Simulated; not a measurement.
# LuS, r2SCAN: a self-consistent calculation at fixed positions

Program: an electronic-structure code (development build), plane waves with its own PAW datasets. The cell is a known structure type with other elements put in, at an estimated volume. It was generated, and needn't be a real material.

## Input

Lengths are in Å, energies in eV and positions fractional. Keys for the starting density, mixing and convergence are left out.

```yaml
crystal:
  lattice:
    - [0.0, 2.702076, 2.702076]
    - [2.702076, 0.0, 2.702076]
    - [2.702076, 2.702076, 0.0]
  atoms:
    - { symbol: Lu, position: [0.5, 0.5, 0.5] }
    - { symbol: S, position: [0.0, 0.0, 0.0] }
kpoints:
  mp_grid: { grid: [6, 6, 6], shift: [0.0, 0.0, 0.0] }
magnetization:
  spin_polarized: false
scf:
  occupations: { method: fermi_dirac }
  lower_state_search: "off"
hamiltonian:
  pseudopotentials: { kind: paw }
  xc: r2scan
basis:
  ecutwfc: 500
```

## Result

- Free energy: -15653.7001 eV per cell, -7826.8501 eV per atom (its zero depends on the PAW datasets)
- Energy extrapolated to zero smearing: -15653.6927 eV per cell
- Valence electrons: 31
- k-points at the start of the run: 16
- Spin: not polarised

Electrons near each atom are the smooth valence density's integral over a sphere (radii in Å: Lu 1.40, S 1.32). The spheres may overlap, only waves up to 11 Å⁻¹ are summed, and the values aren't ionic charges.

| Atom | Electrons |
|---|---|
| Lu 1 | 22.97 |
| S 2 | 5.60 |

Long-wave Fourier components of the smooth valence density, as its integral over the cell times exp(-iG·r), in electrons:

| h k l | d, Å | Re | Im |
|---|---|---|---|
| 0 0 1 | 3.120 | -14.7 | 0.00 |
| 0 1 0 | 3.120 | -14.7 | 0.00 |
| 1 0 0 | 3.120 | -14.7 | 0.00 |
| 1 1 1 | 3.120 | -14.7 | 0.00 |
| 0 1 1 | 2.702 | 18.3 | 0.00 |
| 1 0 1 | 2.702 | 18.3 | 0.00 |
| 1 1 0 | 2.702 | 18.3 | 0.00 |
| 1 2 1 | 1.911 | 12.6 | 0.00 |
| 2 1 1 | 1.911 | 12.6 | 0.00 |
| 0 1 -1 | 1.911 | 12.6 | 0.00 |
| 1 0 -1 | 1.911 | 12.6 | 0.00 |
| 1 1 2 | 1.911 | 12.6 | 0.00 |
| 1 -1 0 | 1.911 | 12.6 | 0.00 |
| 0 1 2 | 1.629 | -9.68 | 0.00 |

This state isn't known to be the ground state.
